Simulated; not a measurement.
# B2Sm, r2SCAN: a self-consistent calculation at fixed positions

Program: an electronic-structure code (development build), plane waves with its own PAW datasets. The cell is a known structure type with other elements put in, at an estimated volume. It was generated, and needn't be a real material.

## Input

Lengths are in Å, energies in eV and positions fractional. Keys for the starting density, mixing and convergence are left out.

```yaml
crystal:
  lattice:
    - [3.394324, 0.0, 0.0]
    - [-1.697162, 2.939571, 0.0]
    - [0.0, 0.0, 3.877598]
  atoms:
    - { symbol: B, position: [0.3333, 0.6667, 0.5] }
    - { symbol: B, position: [0.6666, 0.3333, 0.5] }
    - { symbol: Sm, position: [0.0, 0.0, 0.0] }
kpoints:
  mp_grid: { grid: [6, 6, 5], shift: [0.0, 0.0, 0.0] }
magnetization:
  spin_polarized: false
scf:
  occupations: { method: methfessel_paxton, width: 0.1084 }
hamiltonian:
  pseudopotentials: { kind: paw }
  xc: r2scan
basis:
  ecutwfc: 500
```

## Result

- Free energy: -8567.2795 eV per cell, -2855.7598 eV per atom (its zero depends on the PAW datasets)
- Energy extrapolated to zero smearing: -8567.2814 eV per cell
- Valence electrons: 22
- k-points at the start of the run: 92 (the crystal's symmetry wasn't imposed)
- Spin: not polarised

Electrons near each atom are the smooth valence density's integral over a sphere (radii in Å: B 1.15, Sm 1.40). The spheres may overlap, only waves up to 11 Å⁻¹ are summed, and the values aren't ionic charges.

| Atom | Electrons |
|---|---|
| B 1 | 2.85 |
| B 2 | 2.85 |
| Sm 3 | 13.87 |

Long-wave Fourier components of the smooth valence density, as its integral over the cell times exp(-iG·r), in electrons:

| h k l | d, Å | Re | Im |
|---|---|---|---|
| 0 0 1 | 3.878 | 6.89 | 0.00 |
| 0 1 0 | 2.940 | 7.09 | 0.00 |
| 1 0 0 | 2.940 | 7.09 | 0.00 |
| 1 -1 0 | 2.940 | 7.09 | 0.00 |
| 0 1 1 | 2.342 | 7.30 | 0.00 |
| 0 1 -1 | 2.342 | 7.30 | 0.00 |
| 1 0 1 | 2.342 | 7.30 | 0.00 |
| 1 0 -1 | 2.342 | 7.30 | 0.00 |
| 1 -1 1 | 2.342 | 7.30 | 0.00 |
| 1 -1 -1 | 2.342 | 7.30 | 0.00 |
| 0 0 2 | 1.939 | 5.41 | 0.00 |
| 1 1 0 | 1.697 | 3.85 | 0.00 |
| 1 -2 0 | 1.697 | 3.85 | 0.00 |
| 2 -1 0 | 1.697 | 3.85 | 0.00 |

This state isn't known to be the ground state.
